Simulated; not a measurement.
# NbS2La, PBEsol with spin-orbit coupling: a self-consistent calculation at fixed positions

Program: an electronic-structure code (development build), plane waves with its own PAW datasets. The cell is a known structure type with other elements put in, at an estimated volume. It was generated, and needn't be a real material.

## Input

Lengths are in Å, energies in eV and positions fractional. Keys for the starting density, mixing and convergence are left out.

```yaml
crystal:
  lattice:
    - [3.798433, 0.0, 0.0]
    - [-1.899217, 3.289542, 0.0]
    - [0.0, 0.0, 6.351973]
  atoms:
    - { symbol: Nb, position: [0.0, 0.0, 0.0], spin: 1, spin_axis: [1.0, 0.0, 0.0] }
    - { symbol: S, position: [0.3333, 0.6667, 0.25] }
    - { symbol: S, position: [0.6667, 0.3333, 0.75] }
    - { symbol: La, position: [0.0, 0.0, 0.5] }
kpoints:
  mp_grid: { grid: [6, 6, 3], shift: [0.0, 0.0, 0.0] }
magnetization:
  noncollinear: true
  spin_orbit: true
scf:
  occupations: { method: methfessel_paxton, width: 0.1219 }
hamiltonian:
  pseudopotentials: { kind: paw_fr }
  xc: pbesol
basis:
  ecutwfc: 420
```

## Result

- Free energy: -12436.8873 eV per cell, -3109.2218 eV per atom (its zero depends on the PAW datasets)
- Energy extrapolated to zero smearing: -12436.8864 eV per cell
- Valence electrons: 36
- k-points at the start of the run: 56
- Spin: spinor wavefunctions, with every site's spin moment under 0.01 μB

Electrons near each atom are the smooth valence density's integral over a sphere (radii in Å: Nb 1.40, S 1.32, La 1.40). The spheres may overlap, only waves up to 11 Å⁻¹ are summed, and the values aren't ionic charges.

| Atom | Electrons |
|---|---|
| Nb 1 | 11.16 |
| S 2 | 5.54 |
| S 3 | 5.54 |
| La 4 | 8.57 |

Long-wave Fourier components of the smooth valence density, as its integral over the cell times exp(-iG·r), in electrons:

| h k l | d, Å | Re | Im |
|---|---|---|---|
| 0 0 1 | 6.352 | 2.44 | 0.00 |
| 0 1 0 | 3.289 | 9.18 | 0.00 |
| 1 -1 0 | 3.289 | 9.17 | 0.00 |
| 1 0 0 | 3.289 | 9.18 | 0.00 |
| 0 0 2 | 3.176 | 5.70 | 0.00 |
| 0 1 1 | 2.921 | 7.01 | 0.00 |
| 0 1 -1 | 2.921 | -1.65 | 0.00 |
| 1 -1 1 | 2.921 | 7.01 | 0.00 |
| 1 -1 -1 | 2.921 | -1.65 | 0.00 |
| 1 0 1 | 2.921 | -1.65 | 0.00 |
| 1 0 -1 | 2.921 | 7.01 | 0.00 |
| 0 1 2 | 2.285 | 8.04 | 0.00 |
| 0 1 -2 | 2.285 | 8.30 | 0.00 |
| 1 -1 2 | 2.285 | 8.04 | 0.00 |

This state isn't known to be the ground state.
